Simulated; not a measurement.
# Sb2Na6, r2SCAN: a self-consistent calculation at fixed positions

Program: an electronic-structure code (development build), plane waves with its own PAW datasets. The cell is a known structure type with other elements put in, at an estimated volume, with no exact symmetry. It was generated, and needn't be a real material.

## Input

Lengths are in Å, energies in eV and positions fractional. Keys for the starting density, mixing and convergence are left out.

```yaml
crystal:
  lattice:
    - [5.23125204, 0.06397533, 0.1218176]
    - [-2.56022186, 4.48068746, -0.02563396]
    - [0.21518637, 0.0719526, 9.20152481]
  atoms:
    - { symbol: Sb, position: [0.342009, 0.667086, 0.24822] }
    - { symbol: Sb, position: [0.672391, 0.318074, 0.748131] }
    - { symbol: Na, position: [0.992271, 0.000897, 0.253855] }
    - { symbol: Na, position: [0.004315, 0.001834, 0.748874] }
    - { symbol: Na, position: [0.346513, 0.675765, 0.579012] }
    - { symbol: Na, position: [0.676389, 0.332749, 0.085941] }
    - { symbol: Na, position: [0.349515, 0.67677, 0.910362] }
    - { symbol: Na, position: [0.674313, 0.347536, 0.418511] }
kpoints:
  mp_grid: { grid: [4, 4, 2], shift: [0.0, 0.5, 0.0] }
magnetization:
  spin_polarized: false
scf:
  occupations: { method: fermi_dirac }
  lower_state_search: "off"
hamiltonian:
  pseudopotentials: { kind: paw }
  xc: r2scan
basis:
  ecutwfc: 500
```

## Result

- Free energy: -21934.4091 eV per cell, -2741.8011 eV per atom (its zero depends on the PAW datasets)
- Energy extrapolated to zero smearing: -21934.4091 eV per cell
- Valence electrons: 84
- k-points at the start of the run: 16
- Spin: not polarised

Electrons near each atom are the smooth valence density's integral over a sphere (radii in Å: Sb 1.40, Na 1.40). The spheres may overlap, only waves up to 11 Å⁻¹ are summed, and the values aren't ionic charges.

| Atom | Electrons |
|---|---|
| Sb 1 | 13.20 |
| Sb 2 | 13.20 |
| Na 3 | 8.33 |
| Na 4 | 8.33 |
| Na 5 | 8.27 |
| Na 6 | 8.26 |
| Na 7 | 8.26 |
| Na 8 | 8.27 |

Long-wave Fourier components of the smooth valence density, as the integral over the cell of the density times exp(-iG·r), in electrons:

| h k l | d, Å | Re | Im |
|---|---|---|---|
| 0 0 1 | 9.193 | -0.68 | 0.05 |
| 0 0 2 | 4.597 | -24.2 | 0.00 |
| 1 0 0 | 4.570 | -12.6 | 1.86 |
| 0 1 0 | 4.511 | -10.6 | 0.14 |
| 1 -1 0 | 4.476 | -12.3 | 1.79 |
| 1 0 1 | 4.173 | -6.24 | -0.09 |
| 1 -1 1 | 4.077 | 5.84 | -1.01 |
| 0 1 1 | 4.074 | 7.43 | 1.36 |
| 0 1 -1 | 4.027 | -6.38 | -1.76 |
| 1 0 -1 | 4.016 | 5.77 | 0.08 |
| 1 -1 -1 | 3.974 | -6.69 | 1.88 |
| 1 0 2 | 3.321 | -10.5 | 0.13 |
| 1 -1 2 | 3.260 | -10.6 | -0.18 |
| 0 1 2 | 3.244 | -12.7 | 0.68 |

This state isn't known to be the ground state.
